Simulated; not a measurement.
# O6CdV2, PBE: a self-consistent calculation at fixed positions

Program: an electronic-structure code (development build), plane waves with its own PAW datasets. The cell is strained, with displaced atoms. It was generated, and needn't be a real material.

## Input

Lengths are in Å, energies in eV and positions fractional. Keys for the starting density, mixing and convergence are left out.

```yaml
crystal:
  lattice:
    - [-0.026924, 3.747996, 0.001844]
    - [4.863005, -1.90931, 0.06803]
    - [2.614404, -0.023076, -6.435834]
  atoms:
    - { symbol: O, position: [0.310694, 0.609735, 0.561726] }
    - { symbol: O, position: [0.709911, 0.391918, 0.43658] }
    - { symbol: Cd, position: [0.001577, 0.997295, 0.998039] }
    - { symbol: V, position: [0.184574, 0.376362, 0.357622] }
    - { symbol: V, position: [0.813673, 0.622563, 0.640258] }
    - { symbol: O, position: [0.339246, 0.669072, 0.121651] }
    - { symbol: O, position: [0.670147, 0.333673, 0.877135] }
    - { symbol: O, position: [0.02343, 0.054741, 0.302754] }
    - { symbol: O, position: [0.973395, 0.948095, 0.698064] }
kpoints:
  mp_grid: { grid: [5, 4, 3], shift: [0.5, 0.5, 0.0] }
magnetization:
  spin_polarized: false
scf:
  occupations: { method: fermi_dirac, width: 0.0895 }
  lower_state_search: "off"
hamiltonian:
  pseudopotentials: { kind: paw }
  xc: pbe
basis:
  ecutwfc: 420
```

## Result

- Free energy: -17487.3275 eV per cell, -1943.0364 eV per atom (its zero depends on the PAW datasets)
- Energy extrapolated to zero smearing: -17487.3275 eV per cell
- Valence electrons: 82
- k-points at the start of the run: 30
- Spin: not polarised

Electrons near each atom are the smooth valence density's integral over a sphere (radii in Å: O 0.95, Cd 1.40, V 1.40). The spheres may overlap, only waves up to 11 Å⁻¹ are summed, and the values aren't ionic charges.

| Atom | Electrons |
|---|---|
| O 1 | 5.67 |
| O 2 | 5.67 |
| Cd 3 | 18.57 |
| V 4 | 13.57 |
| V 5 | 13.48 |
| O 6 | 5.62 |
| O 7 | 5.62 |
| O 8 | 5.64 |
| O 9 | 5.63 |

Long-wave Fourier components of the smooth valence density, as its integral over the cell times exp(-iG·r), in electrons:

| h k l | d, Å | Re | Im |
|---|---|---|---|
| 0 0 1 | 6.472 | -2.39 | 0.11 |
| 0 1 1 | 4.564 | 15.6 | 0.53 |
| 0 1 0 | 4.519 | -1.61 | 0.23 |
| 1 -1 0 | 3.478 | 22.2 | 0.12 |
| 1 0 0 | 3.446 | 23.1 | 0.33 |
| 1 -1 -1 | 3.261 | -9.27 | -0.80 |
| 0 1 2 | 3.248 | 30.2 | 0.88 |
| 0 0 2 | 3.236 | 9.99 | 0.41 |
| 1 0 1 | 3.231 | -9.60 | -0.34 |
| 0 1 -1 | 3.200 | 30.8 | 0.03 |
| 1 -1 1 | 2.898 | 21.7 | -0.17 |
| 1 0 -1 | 2.882 | 20.4 | -0.34 |
| 1 -1 -2 | 2.556 | 4.54 | -0.15 |
| 1 0 2 | 2.539 | 4.32 | 0.92 |

This state isn't known to be the ground state.
